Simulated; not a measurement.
# Fe2Pt2La2, PBE: a self-consistent calculation at fixed positions

Program: an electronic-structure code (development build), plane waves with its own PAW datasets. The cell is a known structure type with other elements put in, then strained and with its atoms displaced. It was generated, and needn't be a real material.

## Input

Lengths are in Å, energies in eV and positions fractional. Keys for the starting density, mixing and convergence are left out.

```yaml
crystal:
  lattice:
    - [2.176416, 3.826108, -0.013498]
    - [-2.074379, 3.767197, -0.05707]
    - [0.075478, -0.070577, 7.500001]
  atoms:
    - { symbol: Fe, position: [0.348219, 0.322694, 0.462553] }
    - { symbol: Fe, position: [0.668742, 0.670114, 0.956511] }
    - { symbol: Pt, position: [0.315261, 0.34183, 0.004723] }
    - { symbol: Pt, position: [0.653375, 0.671114, 0.494957] }
    - { symbol: La, position: [0.011775, 0.996958, 0.25418] }
    - { symbol: La, position: [0.004695, 0.987415, 0.747841] }
kpoints:
  mp_grid: { grid: [5, 5, 3], shift: [0.0, 0.0, 0.0] }
magnetization:
  spin_polarized: false
scf:
  occupations: { method: fermi_dirac }
  lower_state_search: "off"
hamiltonian:
  pseudopotentials: { kind: paw }
  xc: pbe
basis:
  ecutwfc: 420
```

## Result

- Free energy: -46508.5329 eV per cell, -7751.4222 eV per atom (its zero depends on the PAW datasets)
- Energy extrapolated to zero smearing: -46508.3280 eV per cell
- Valence electrons: 90
- k-points at the start of the run: 38
- Spin: not polarised

Electrons near each atom are the smooth valence density's integral over a sphere (radii in Å: Fe 1.40, Pt 1.40, La 1.40). The spheres may overlap, only waves up to 11 Å⁻¹ are summed, and the values aren't ionic charges.

| Atom | Electrons |
|---|---|
| Fe 1 | 15.81 |
| Fe 2 | 15.75 |
| Pt 3 | 17.09 |
| Pt 4 | 17.13 |
| La 5 | 8.33 |
| La 6 | 8.31 |

Long-wave Fourier components of the smooth valence density, as its integral over the cell times exp(-iG·r), in electrons:

| h k l | d, Å | Re | Im |
|---|---|---|---|
| 0 0 1 | 7.498 | -0.51 | -0.46 |
| 1 1 0 | 3.795 | -14.7 | -0.38 |
| 1 0 0 | 3.752 | -15.1 | -1.09 |
| 0 0 2 | 3.749 | 36.9 | 12.7 |
| 0 1 0 | 3.665 | -13.9 | 0.79 |
| 1 1 -1 | 3.412 | -6.75 | 0.40 |
| 1 0 1 | 3.367 | -2.40 | -0.48 |
| 1 1 1 | 3.360 | 2.77 | 0.26 |
| 1 0 -1 | 3.344 | 8.39 | -1.26 |
| 0 1 -1 | 3.328 | 4.21 | 0.41 |
| 0 1 1 | 3.258 | -7.00 | 0.57 |
| 1 1 -2 | 2.693 | -27.1 | 5.24 |
| 1 0 2 | 2.664 | -27.4 | -5.94 |
| 0 1 -2 | 2.657 | -23.1 | 4.23 |

This state isn't known to be the ground state.
